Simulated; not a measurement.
# In2Br6, r2SCAN: a self-consistent calculation at fixed positions

Program: an electronic-structure code (development build), plane waves with its own PAW datasets. The cell is strained, with displaced atoms. It was generated, and needn't be a real material.

## Input

Lengths are in Å, energies in eV and positions fractional. Keys for the starting density, mixing and convergence are left out.

```yaml
crystal:
  lattice:
    - [6.71761, -0.000473, -0.271912]
    - [3.359219, -5.878677, -0.058205]
    - [2.438266, 0.083628, -6.271188]
  atoms:
    - { symbol: In, position: [0.167776, 0.658696, 0.046529] }
    - { symbol: In, position: [0.904133, 0.296777, 0.974961] }
    - { symbol: Br, position: [0.190335, 0.948281, 0.793425] }
    - { symbol: Br, position: [0.738003, 0.038809, 0.249025] }
    - { symbol: Br, position: [0.979968, 0.625692, 0.705207] }
    - { symbol: Br, position: [0.395288, 0.681196, 0.220791] }
    - { symbol: Br, position: [0.062757, 0.378468, 0.271168] }
    - { symbol: Br, position: [0.555172, 0.356904, 0.772014] }
kpoints:
  mp_grid: { grid: [4, 3, 3], shift: [0.0, 0.0, 0.0] }
magnetization:
  spin_polarized: false
scf:
  occupations: { method: tetrahedron }
  lower_state_search: "off"
hamiltonian:
  pseudopotentials: { kind: paw }
  xc: r2scan
basis:
  ecutwfc: 500
```

## Result

- Free energy: -27986.3338 eV per cell, -3498.2917 eV per atom (its zero depends on the PAW datasets)
- Valence electrons: 68
- k-points at the start of the run: 19
- Spin: not polarised

Electrons near each atom are the smooth valence density's integral over a sphere (radii in Å: In 1.40, Br 1.40). The spheres may overlap, only waves up to 11 Å⁻¹ are summed, and the values aren't ionic charges.

| Atom | Electrons |
|---|---|
| In 1 | 11.72 |
| In 2 | 11.36 |
| Br 3 | 6.36 |
| Br 4 | 6.13 |
| Br 5 | 6.05 |
| Br 6 | 6.23 |
| Br 7 | 6.15 |
| Br 8 | 6.13 |

Long-wave Fourier components of the smooth valence density, as the integral over the cell of the density times exp(-iG·r), in electrons:

| h k l | d, Å | Re | Im |
|---|---|---|---|
| 0 0 1 | 6.166 | 22.4 | -1.75 |
| 0 1 0 | 5.877 | -12.1 | 0.00 |
| 1 1 0 | 5.481 | 12.5 | 2.36 |
| 1 0 0 | 5.435 | 16.2 | -5.57 |
| 1 0 1 | 5.105 | 8.94 | -2.88 |
| 1 1 1 | 5.045 | 14.7 | -0.56 |
| 0 1 -1 | 4.312 | -8.40 | -1.07 |
| 0 1 1 | 4.198 | -3.14 | -1.18 |
| 1 1 -1 | 3.538 | 6.55 | -3.33 |
| 1 0 -1 | 3.493 | 10.0 | -4.40 |
| 2 1 1 | 3.342 | 16.4 | -5.09 |
| 1 2 0 | 3.322 | -10.2 | 0.19 |
| 1 -1 0 | 3.291 | -18.2 | 5.85 |
| 1 -1 1 | 3.238 | 4.27 | 8.71 |

This state isn't known to be the ground state.
